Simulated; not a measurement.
# La4O8, a composed functional: a self-consistent calculation at fixed positions

Program: an electronic-structure code (development build), plane waves with its own PAW datasets. The cell is a known structure type with other elements put in, at an estimated volume. It was generated, and needn't be a real material.

## Input

Lengths are in Å, energies in eV and positions fractional. Keys for the starting density, mixing and convergence are left out.

```yaml
crystal:
  lattice:
    - [5.96057, 0.0, 0.0]
    - [0.0, 5.679293, 0.0]
    - [-1.072605, 0.0, 5.985279]
  atoms:
    - { symbol: La, position: [0.2758, 0.0411, 0.2082] }
    - { symbol: La, position: [0.7242, 0.5411, 0.2918] }
    - { symbol: La, position: [0.7242, 0.9589, 0.7918] }
    - { symbol: La, position: [0.2758, 0.4589, 0.7082] }
    - { symbol: O, position: [0.0703, 0.3359, 0.3406] }
    - { symbol: O, position: [0.9297, 0.8359, 0.1594] }
    - { symbol: O, position: [0.9297, 0.6641, 0.6594] }
    - { symbol: O, position: [0.0703, 0.1641, 0.8406] }
    - { symbol: O, position: [0.4423, 0.7549, 0.4789] }
    - { symbol: O, position: [0.5577, 0.2549, 0.0211] }
    - { symbol: O, position: [0.5577, 0.2451, 0.5211] }
    - { symbol: O, position: [0.4423, 0.7451, 0.9789] }
kpoints:
  mp_grid: { grid: [3, 3, 3], shift: [0.0, 0.5, 0.5] }
magnetization:
  spin_polarized: false
scf:
  occupations: { method: fermi_dirac, width: 0.0622 }
  lower_state_search: "off"
hamiltonian:
  pseudopotentials: { kind: paw }
  xc: { exchange: r2scan, correlation: pbesol }
basis:
  ecutwfc: 500
```

## Result

- Free energy: -29669.7547 eV per cell, -2472.4796 eV per atom (its zero depends on the PAW datasets)
- Energy extrapolated to zero smearing: -29669.6226 eV per cell
- Valence electrons: 92
- k-points at the start of the run: 10
- Spin: not polarised

Electrons near each atom are the smooth valence density's integral over a sphere (radii in Å: La 1.40, O 0.95). The spheres may overlap, only waves up to 11 Å⁻¹ are summed, and the values aren't ionic charges.

| Atom | Electrons |
|---|---|
| La 1 | 8.26 |
| La 2 | 8.26 |
| La 3 | 8.26 |
| La 4 | 8.26 |
| O 5 | 5.61 |
| O 6 | 5.61 |
| O 7 | 5.61 |
| O 8 | 5.61 |
| O 9 | 5.61 |
| O 10 | 5.61 |
| O 11 | 5.61 |
| O 12 | 5.61 |

Long-wave Fourier components of the smooth valence density, as its integral over the cell times exp(-iG·r), in electrons:

| h k l | d, Å | Re | Im |
|---|---|---|---|
| 1 0 0 | 5.867 | -5.84 | 0.00 |
| 0 1 1 | 4.120 | 11.4 | 0.00 |
| 0 1 -1 | 4.120 | 11.4 | 0.00 |
| 1 1 0 | 4.081 | -6.31 | 0.00 |
| 1 -1 0 | 4.081 | 6.31 | 0.00 |
| 1 1 -1 | 3.582 | 20.3 | 0.00 |
| 1 -1 -1 | 3.582 | 20.3 | 0.00 |
| 1 1 1 | 3.194 | -8.45 | 0.00 |
| 1 -1 1 | 3.194 | -8.45 | 0.00 |
| 0 0 2 | 2.993 | -4.04 | 0.00 |
| 2 0 0 | 2.934 | 10.1 | 0.00 |
| 1 0 -2 | 2.879 | -21.5 | 0.00 |
| 0 2 0 | 2.840 | -13.0 | 0.00 |
| 0 1 2 | 2.648 | 6.88 | 0.00 |

This state isn't known to be the ground state.
